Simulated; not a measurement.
# Dy4Ge8Ni4, a composed functional: a self-consistent calculation at fixed positions

Program: an electronic-structure code (development build), plane waves with its own PAW datasets. The cell is a slab in vacuum. It was generated, and needn't be a real material.

## Input

Lengths are in Å, energies in eV and positions fractional. Keys for the starting density, mixing and convergence are left out.

```yaml
crystal:
  lattice:
    - [4.173805, 0.0, 0.0]
    - [2.08732, 9.022898, 0.0]
    - [0.0, 0.0, 23.13185474]
  atoms:
    - { symbol: Dy, position: [0.136839, 0.782802, 0.50576203] }
    - { symbol: Dy, position: [0.772453, 0.426405, 0.36745865] }
    - { symbol: Dy, position: [0.033351, 0.021955, 0.3685827] }
    - { symbol: Dy, position: [0.927471, 0.225191, 0.50752202] }
    - { symbol: Ge, position: [0.262219, 0.527326, 0.56772624] }
    - { symbol: Ge, position: [0.373765, 0.233609, 0.62722506] }
    - { symbol: Ge, position: [0.491094, 0.058299, 0.47258344] }
    - { symbol: Ge, position: [0.39276, 0.271482, 0.41145781] }
    - { symbol: Ge, position: [0.161536, 0.719459, 0.38412122] }
    - { symbol: Ge, position: [0.066465, 0.006883, 0.61390978] }
    - { symbol: Ge, position: [0.70183, 0.582345, 0.48884202] }
    - { symbol: Ge, position: [0.596101, 0.758645, 0.58296782] }
    - { symbol: Ni, position: [0.31429, 0.448704, 0.46135569] }
    - { symbol: Ni, position: [0.113146, 0.752832, 0.63254136] }
    - { symbol: Ni, position: [0.540598, 0.792414, 0.40503785] }
    - { symbol: Ni, position: [0.476425, 0.065092, 0.57235626] }
kpoints:
  mp_grid: { grid: [5, 2, 1], shift: [0.5, 0.5, 0.0] }
magnetization:
  spin_polarized: false
scf:
  occupations: { method: fermi_dirac }
  lower_state_search: "off"
hamiltonian:
  pseudopotentials: { kind: paw }
  xc: { exchange: r2scan, correlation: pbe }
efield:
  axis: 3
  dipole_correction: true
  amplitude: -0.08
basis:
  ecutwfc: 500
```

## Result

- Free energy: -100242.3107 eV per cell, -6265.1444 eV per atom (its zero depends on the PAW datasets)
- Energy extrapolated to zero smearing: -100241.6522 eV per cell
- Valence electrons: 264
- k-points at the start of the run: 5
- Spin: not polarised

Electrons near each atom are the smooth valence density's integral over a sphere (radii in Å: Dy 1.40, Ge 1.40, Ni 1.38). The spheres may overlap, only waves up to 11 Å⁻¹ are summed, and the values aren't ionic charges.

| Atom | Electrons |
|---|---|
| Dy 1 | 18.07 |
| Dy 2 | 17.87 |
| Dy 3 | 17.82 |
| Dy 4 | 17.94 |
| Ge 5 | 12.90 |
| Ge 6 | 13.11 |
| Ge 7 | 13.31 |
| Ge 8 | 13.80 |
| Ge 9 | 13.59 |
| Ge 10 | 13.13 |
| Ge 11 | 13.18 |
| Ge 12 | 13.14 |
| Ni 13 | 18.22 |
| Ni 14 | 17.61 |
| Ni 15 | 18.09 |
| Ni 16 | 18.44 |

Long-wave Fourier components of the smooth valence density, as the integral over the cell of the density times exp(-iG·r), in electrons:

| h k l | d, Å | Re | Im |
|---|---|---|---|
| 0 0 1 | 23.132 | -221 | -8.92 |
| 0 0 2 | 11.566 | 117 | 11.5 |
| 0 1 0 | 9.023 | 11.7 | 14.2 |
| 0 1 1 | 8.406 | -12.9 | 2.76 |
| 0 1 -1 | 8.406 | -1.63 | -24.4 |
| 0 0 3 | 7.711 | -8.69 | -6.72 |
| 0 1 2 | 7.114 | 4.30 | -19.2 |
| 0 1 -2 | 7.114 | -11.3 | 23.8 |
| 0 1 3 | 5.862 | 8.90 | 28.9 |
| 0 1 -3 | 5.862 | 20.8 | -13.4 |
| 0 0 4 | 5.783 | -53.5 | -1.03 |
| 0 1 4 | 4.869 | -18.0 | -29.1 |
| 0 1 -4 | 4.869 | -23.8 | -0.26 |
| 0 0 5 | 4.626 | 52.1 | 5.44 |

This state isn't known to be the ground state. Spin polarisation was switched off, and a magnetic state may lie much lower.
